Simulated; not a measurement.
# Ge6Pb3As2, r2SCAN: a self-consistent calculation at fixed positions

Program: an electronic-structure code (development build), plane waves with its own PAW datasets. The cell is a crystal's, with a point defect. It was generated, and needn't be a real material.

## Input

Lengths are in Å, energies in eV and positions fractional. Keys for the starting density, mixing and convergence are left out.

```yaml
crystal:
  lattice:
    - [6.102006, 3.377422, -0.01775]
    - [6.260606, -3.651511, -0.016903]
    - [0.016974, 0.000717, -5.887553]
  atoms:
    - { symbol: Ge, position: [0.993183, 0.061467, 0.953744] }
    - { symbol: Ge, position: [0.033349, 0.964205, 0.518871] }
    - { symbol: Pb, position: [0.320118, 0.075662, 0.202962] }
    - { symbol: Pb, position: [0.970983, 0.382444, 0.698844] }
    - { symbol: Pb, position: [0.956282, 0.644277, 0.222051] }
    - { symbol: As, position: [0.32111, 0.68765, 0.820598] }
    - { symbol: As, position: [0.705169, 0.27555, 0.241163] }
    - { symbol: Ge, position: [0.459288, 0.293556, 0.984962] }
    - { symbol: Ge, position: [0.557376, 0.677032, 0.503231] }
    - { symbol: Ge, position: [0.630832, 0.597266, 0.018171] }
    - { symbol: Ge, position: [0.383846, 0.354976, 0.472814] }
kpoints:
  mp_grid: { grid: [3, 3, 3], shift: [0.0, 0.0, 0.5] }
magnetization:
  spin_polarized: false
scf:
  occupations: { method: fermi_dirac, width: 0.0319 }
  lower_state_search: "off"
hamiltonian:
  pseudopotentials: { kind: paw }
  xc: r2scan
basis:
  ecutwfc: 500
```

## Result

- Free energy: -71301.8834 eV per cell, -6481.9894 eV per atom (its zero depends on the PAW datasets)
- Energy extrapolated to zero smearing: -71301.8709 eV per cell
- Valence electrons: 156
- k-points at the start of the run: 14
- Spin: not polarised

Electrons near each atom are the smooth valence density's integral over a sphere (radii in Å: Ge 1.40, Pb 1.40, As 1.40). The spheres may overlap, only waves up to 11 Å⁻¹ are summed, and the values aren't ionic charges.

| Atom | Electrons |
|---|---|
| Ge 1 | 13.00 |
| Ge 2 | 12.75 |
| Pb 3 | 12.18 |
| Pb 4 | 12.13 |
| Pb 5 | 12.01 |
| As 6 | 14.35 |
| As 7 | 14.44 |
| Ge 8 | 13.08 |
| Ge 9 | 12.85 |
| Ge 10 | 13.19 |
| Ge 11 | 12.84 |

Long-wave Fourier components of the smooth valence density, as its integral over the cell times exp(-iG·r), in electrons:

| h k l | d, Å | Re | Im |
|---|---|---|---|
| 0 1 0 | 6.227 | -15.8 | -10.4 |
| 1 1 0 | 6.177 | 27.5 | -12.6 |
| 1 0 0 | 5.992 | -8.67 | -4.50 |
| 0 0 1 | 5.888 | 7.77 | -9.79 |
| 0 1 1 | 4.283 | -10.8 | -11.6 |
| 1 1 1 | 4.274 | 14.8 | 11.0 |
| 0 1 -1 | 4.273 | 11.7 | -0.61 |
| 1 1 -1 | 4.250 | -5.89 | -15.0 |
| 1 0 1 | 4.206 | 8.79 | 13.1 |
| 1 0 -1 | 4.193 | -18.5 | -3.24 |
| 1 2 0 | 3.624 | 37.8 | -0.63 |
| 1 -1 0 | 3.512 | 24.9 | -14.6 |
| 2 1 0 | 3.485 | 16.2 | -0.15 |
| 0 2 0 | 3.113 | -11.2 | -15.3 |

This state isn't known to be the ground state.
